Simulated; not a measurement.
# Pr4Ni2F8, PBE: a self-consistent calculation at fixed positions

Program: an electronic-structure code (development build), plane waves with its own PAW datasets. The cell is a known structure type with other elements put in, then strained and with its atoms displaced. It was generated, and needn't be a real material.

## Input

Lengths are in Å, energies in eV and positions fractional. Keys for the starting density, mixing and convergence are left out.

```yaml
crystal:
  lattice:
    - [-5.544857, 0.093882, -0.024284]
    - [0.096902, -5.870035, -0.049873]
    - [2.799884, 0.007689, 6.488506]
  atoms:
    - { symbol: Pr, position: [0.353861, 0.0099, 0.728672] }
    - { symbol: Pr, position: [0.88087, 0.443591, 0.746623] }
    - { symbol: Pr, position: [0.628778, 0.022087, 0.26077] }
    - { symbol: Pr, position: [0.179293, 0.519211, 0.294269] }
    - { symbol: Ni, position: [0.01062, 0.97692, 0.019718] }
    - { symbol: Ni, position: [0.526167, 0.499511, 0.995409] }
    - { symbol: F, position: [0.741654, 0.74343, 0.985479] }
    - { symbol: F, position: [0.78679, 0.241241, 0.044465] }
    - { symbol: F, position: [0.27216, 0.2311, 0.034305] }
    - { symbol: F, position: [0.225721, 0.777859, 0.957699] }
    - { symbol: F, position: [0.135011, 0.931629, 0.372513] }
    - { symbol: F, position: [0.654529, 0.532121, 0.323832] }
    - { symbol: F, position: [0.855161, 0.031748, 0.636789] }
    - { symbol: F, position: [0.357413, 0.385164, 0.66153] }
kpoints:
  mp_grid: { grid: [4, 3, 3], shift: [0.0, 0.0, 0.0] }
magnetization:
  spin_polarized: false
scf:
  occupations: { method: fermi_dirac }
  lower_state_search: "off"
hamiltonian:
  pseudopotentials: { kind: paw }
  xc: pbe
basis:
  ecutwfc: 420
```

## Result

- Free energy: -45888.6199 eV per cell, -3277.7586 eV per atom (its zero depends on the PAW datasets)
- Energy extrapolated to zero smearing: -45887.6574 eV per cell
- Valence electrons: 144
- k-points at the start of the run: 19
- Spin: not polarised

Electrons near each atom are the smooth valence density's integral over a sphere (radii in Å: Pr 1.40, Ni 1.38, F 0.96). The spheres may overlap, only waves up to 11 Å⁻¹ are summed, and the values aren't ionic charges.

| Atom | Electrons |
|---|---|
| Pr 1 | 10.51 |
| Pr 2 | 10.46 |
| Pr 3 | 10.49 |
| Pr 4 | 10.44 |
| Ni 5 | 18.08 |
| Ni 6 | 17.88 |
| F 7 | 6.76 |
| F 8 | 6.74 |
| F 9 | 6.74 |
| F 10 | 6.75 |
| F 11 | 6.70 |
| F 12 | 6.67 |
| F 13 | 6.69 |
| F 14 | 6.71 |

Long-wave Fourier components of the smooth valence density, as its integral over the cell times exp(-iG·r), in electrons:

| h k l | d, Å | Re | Im |
|---|---|---|---|
| 0 0 1 | 6.476 | 38.6 | -2.18 |
| 0 1 0 | 5.867 | 3.44 | -3.58 |
| 1 0 -1 | 5.112 | -3.15 | 3.53 |
| 1 0 0 | 5.079 | 0.60 | -0.71 |
| 0 1 -1 | 4.385 | -6.12 | 3.02 |
| 0 1 1 | 4.311 | 5.25 | 2.68 |
| 1 -1 0 | 3.913 | 23.3 | -8.96 |
| 1 -1 -1 | 3.901 | 16.9 | -5.32 |
| 1 1 -1 | 3.809 | 12.9 | -0.67 |
| 1 1 0 | 3.771 | 26.9 | -0.14 |
| 1 0 -2 | 3.421 | 0.26 | 2.93 |
| 1 0 1 | 3.391 | 1.84 | 3.93 |
| 0 0 2 | 3.238 | 17.4 | -2.30 |
| 1 -1 1 | 2.980 | 25.1 | -6.88 |

This state isn't known to be the ground state.
